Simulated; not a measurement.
# K2H8Al2, PBE: a self-consistent calculation at fixed positions

Program: an electronic-structure code (development build), plane waves with its own PAW datasets. The cell is a crystal's, with a point defect. It was generated, and needn't be a real material.

## Input

Lengths are in Å, energies in eV and positions fractional. Keys for the starting density, mixing and convergence are left out.

```yaml
crystal:
  lattice:
    - [0.006812, 5.48243, 0.018011]
    - [5.466035, 0.006812, 0.006197]
    - [2.729214, 2.723669, -6.342155]
  atoms:
    - { symbol: K, position: [0.363748, 0.112066, 0.754696] }
    - { symbol: K, position: [0.615527, 0.864726, 0.253543] }
    - { symbol: H, position: [0.897242, 0.807697, 0.919129] }
    - { symbol: H, position: [0.29397, 0.203749, 0.418818] }
    - { symbol: H, position: [0.679413, 0.290851, 0.92412] }
    - { symbol: H, position: [0.784662, 0.401122, 0.414968] }
    - { symbol: Al, position: [0.112345, 0.205432, 0.068965] }
    - { symbol: H, position: [0.708091, 0.821998, 0.571979] }
    - { symbol: H, position: [0.314576, 0.723513, 0.084172] }
    - { symbol: H, position: [0.213601, 0.599777, 0.585949] }
    - { symbol: Al, position: [0.891163, 0.646684, 0.733253] }
    - { symbol: H, position: [0.132839, 0.386973, 0.240389] }
kpoints:
  mp_grid: { grid: [4, 4, 3], shift: [0.0, 0.0, 0.5] }
magnetization:
  spin_polarized: false
scf:
  occupations: { method: fermi_dirac }
  lower_state_search: "off"
hamiltonian:
  pseudopotentials: { kind: paw }
  xc: pbe
basis:
  ecutwfc: 420
```

## Result

- Free energy: -4270.3965 eV per cell, -355.8664 eV per atom (its zero depends on the PAW datasets)
- Energy extrapolated to zero smearing: -4270.3831 eV per cell
- Valence electrons: 32
- k-points at the start of the run: 26
- Spin: not polarised

Electrons near each atom are the smooth valence density's integral over a sphere (radii in Å: K 1.40, H 0.66, Al 1.40). The spheres may overlap, only waves up to 11 Å⁻¹ are summed, and the values aren't ionic charges.

| Atom | Electrons |
|---|---|
| K 1 | 7.95 |
| K 2 | 7.88 |
| H 3 | 0.61 |
| H 4 | 0.53 |
| H 5 | 0.60 |
| H 6 | 0.53 |
| Al 7 | 1.72 |
| H 8 | 0.62 |
| H 9 | 0.54 |
| H 10 | 0.63 |
| Al 11 | 1.87 |
| H 12 | 0.48 |

Long-wave Fourier components of the smooth valence density, as its integral over the cell times exp(-iG·r), in electrons:

| h k l | d, Å | Re | Im |
|---|---|---|---|
| 0 0 1 | 6.354 | 0.82 | 0.54 |
| 1 0 0 | 5.046 | -6.93 | -0.73 |
| 0 1 0 | 5.025 | 7.82 | 0.77 |
| 1 0 1 | 5.022 | 7.86 | 0.33 |
| 0 1 1 | 5.017 | 7.59 | -0.39 |
| 1 1 1 | 3.876 | 0.05 | -0.46 |
| 1 -1 0 | 3.866 | 0.18 | -0.22 |
| 1 0 -1 | 3.363 | -5.40 | -1.07 |
| 0 1 -1 | 3.352 | -4.89 | -0.94 |
| 0 1 2 | 3.345 | -4.70 | -0.14 |
| 1 0 2 | 3.341 | 5.10 | 0.29 |
| 1 1 0 | 3.318 | -12.0 | -1.05 |
| 1 -1 -1 | 3.307 | -12.1 | -0.51 |
| 1 1 2 | 3.300 | 12.2 | 0.87 |

This state isn't known to be the ground state.
